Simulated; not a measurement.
# Li6P2, PBEsol: a self-consistent calculation at fixed positions

Program: an electronic-structure code (development build), plane waves with its own PAW datasets. The cell matches entry 2212780 of the Crystallography Open Database, at 0.999 times its volume per atom.

## Input

Lengths are in Å, energies in eV and positions fractional. Keys for the starting density, mixing and convergence are left out.

```yaml
crystal:
  lattice:
    - [4.227508, 0.0, 0.0]
    - [-2.113754, 3.661134, 0.0]
    - [0.0, 0.0, 7.554648]
  atoms:
    - { symbol: Li, position: [0.0, 0.0, 0.25] }
    - { symbol: Li, position: [0.0, 0.0, 0.75] }
    - { symbol: Li, position: [0.3333, 0.6667, 0.5839] }
    - { symbol: Li, position: [0.6666, 0.3333, 0.0839] }
    - { symbol: Li, position: [0.3333, 0.6667, 0.9161] }
    - { symbol: Li, position: [0.6667, 0.3334, 0.4161] }
    - { symbol: P, position: [0.3333, 0.6667, 0.25] }
    - { symbol: P, position: [0.6666, 0.3333, 0.75] }
kpoints:
  mp_grid: { grid: [5, 5, 3], shift: [0.0, 0.0, 0.5] }
magnetization:
  spin_polarized: false
scf:
  occupations: { method: fermi_dirac }
  lower_state_search: "off"
hamiltonian:
  pseudopotentials: { kind: paw }
  xc: pbesol
basis:
  ecutwfc: 420
```

## Result

- Free energy: -2703.7162 eV per cell, -337.9645 eV per atom (its zero depends on the PAW datasets)
- Energy extrapolated to zero smearing: -2703.7159 eV per cell
- Valence electrons: 28
- k-points at the start of the run: 38
- Spin: not polarised

Electrons near each atom are the smooth valence density's integral over a sphere (radii in Å: Li 1.40, P 1.39). The spheres may overlap, only waves up to 11 Å⁻¹ are summed, and the values aren't ionic charges.

| Atom | Electrons |
|---|---|
| Li 1 | 2.97 |
| Li 2 | 2.97 |
| Li 3 | 2.79 |
| Li 4 | 2.79 |
| Li 5 | 2.79 |
| Li 6 | 2.79 |
| P 7 | 4.50 |
| P 8 | 4.50 |

Long-wave Fourier components of the smooth valence density, as its integral over the cell times exp(-iG·r), in electrons:

| h k l | d, Å | Re | Im |
|---|---|---|---|
| 0 0 2 | 3.777 | -5.75 | 0.00 |
| 0 1 0 | 3.661 | -2.71 | 0.00 |
| 1 0 0 | 3.661 | -2.71 | 0.00 |
| 1 -1 0 | 3.661 | -2.71 | 0.00 |
| 0 1 1 | 3.295 | 0.46 | 0.00 |
| 0 1 -1 | 3.295 | -0.46 | 0.00 |
| 1 0 1 | 3.295 | -0.46 | 0.00 |
| 1 0 -1 | 3.295 | 0.46 | 0.00 |
| 1 -1 1 | 3.295 | 0.46 | 0.00 |
| 1 -1 -1 | 3.295 | -0.46 | 0.00 |
| 0 1 2 | 2.629 | -3.98 | 0.00 |
| 0 1 -2 | 2.629 | -3.98 | 0.00 |
| 1 0 2 | 2.629 | -3.98 | 0.00 |
| 1 0 -2 | 2.629 | -3.98 | 0.00 |

This state isn't known to be the ground state.
